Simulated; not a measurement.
# F6Cs2Ir, PBE: a self-consistent calculation at fixed positions

Program: an electronic-structure code (development build), plane waves with its own PAW datasets. The cell is a known structure type with other elements put in, at an estimated volume. It was generated, and needn't be a real material.

## Input

Lengths are in Å, energies in eV and positions fractional. Keys for the starting density, mixing and convergence are left out.

```yaml
crystal:
  lattice:
    - [6.214815, 0.0, 0.0]
    - [-3.107408, 5.382192, 0.0]
    - [0.0, 0.0, 4.862891]
  atoms:
    - { symbol: F, position: [0.167, 0.833, 0.206] }
    - { symbol: F, position: [0.167, 0.334, 0.206] }
    - { symbol: F, position: [0.666, 0.833, 0.206] }
    - { symbol: F, position: [0.833, 0.167, 0.794] }
    - { symbol: F, position: [0.334, 0.167, 0.794] }
    - { symbol: F, position: [0.833, 0.666, 0.794] }
    - { symbol: Cs, position: [0.3333, 0.6667, 0.691] }
    - { symbol: Cs, position: [0.6667, 0.3333, 0.309] }
    - { symbol: Ir, position: [0.0, 0.0, 0.0] }
kpoints:
  mp_grid: { grid: [4, 4, 4], shift: [0.0, 0.0, 0.5] }
magnetization:
  spin_polarized: false
scf:
  occupations: { method: fermi_dirac, width: 0.0129 }
  lower_state_search: "off"
hamiltonian:
  pseudopotentials: { kind: paw }
  xc: pbe
total_charge: 1
basis:
  ecutwfc: 420
```

## Result

- Free energy: -28133.5113 eV per cell, -3125.9457 eV per atom (its zero depends on the PAW datasets)
- Energy extrapolated to zero smearing: -28133.4996 eV per cell
- Valence electrons: 76
- k-points at the start of the run: 20
- Spin: not polarised

Electrons near each atom are the smooth valence density's integral over a sphere (radii in Å: F 0.96, Cs 1.40, Ir 1.40). The spheres may overlap, only waves up to 11 Å⁻¹ are summed, and the values aren't ionic charges.

| Atom | Electrons |
|---|---|
| F 1 | 6.59 |
| F 2 | 6.59 |
| F 3 | 6.59 |
| F 4 | 6.59 |
| F 5 | 6.59 |
| F 6 | 6.59 |
| Cs 7 | 6.67 |
| Cs 8 | 6.67 |
| Ir 9 | 15.58 |

Long-wave Fourier components of the smooth valence density, as its integral over the cell times exp(-iG·r), in electrons:

| h k l | d, Å | Re | Im |
|---|---|---|---|
| 1 0 0 | 5.382 | 14.0 | 0.00 |
| 0 1 0 | 5.382 | 14.0 | 0.00 |
| 1 -1 0 | 5.382 | 14.0 | 0.00 |
| 0 0 1 | 4.863 | 19.5 | 0.00 |
| 0 1 1 | 3.608 | 17.3 | 0.00 |
| 0 1 -1 | 3.608 | 11.0 | 0.00 |
| 1 0 1 | 3.608 | 11.0 | 0.00 |
| 1 0 -1 | 3.608 | 17.3 | 0.00 |
| 1 -1 1 | 3.608 | 17.3 | 0.00 |
| 1 -1 -1 | 3.608 | 11.0 | 0.00 |
| 1 1 0 | 3.107 | 5.28 | 0.00 |
| 1 -2 0 | 3.107 | 5.27 | 0.00 |
| 2 -1 0 | 3.107 | 5.27 | 0.00 |
| 2 0 0 | 2.691 | -8.90 | 0.00 |

This state isn't known to be the ground state.
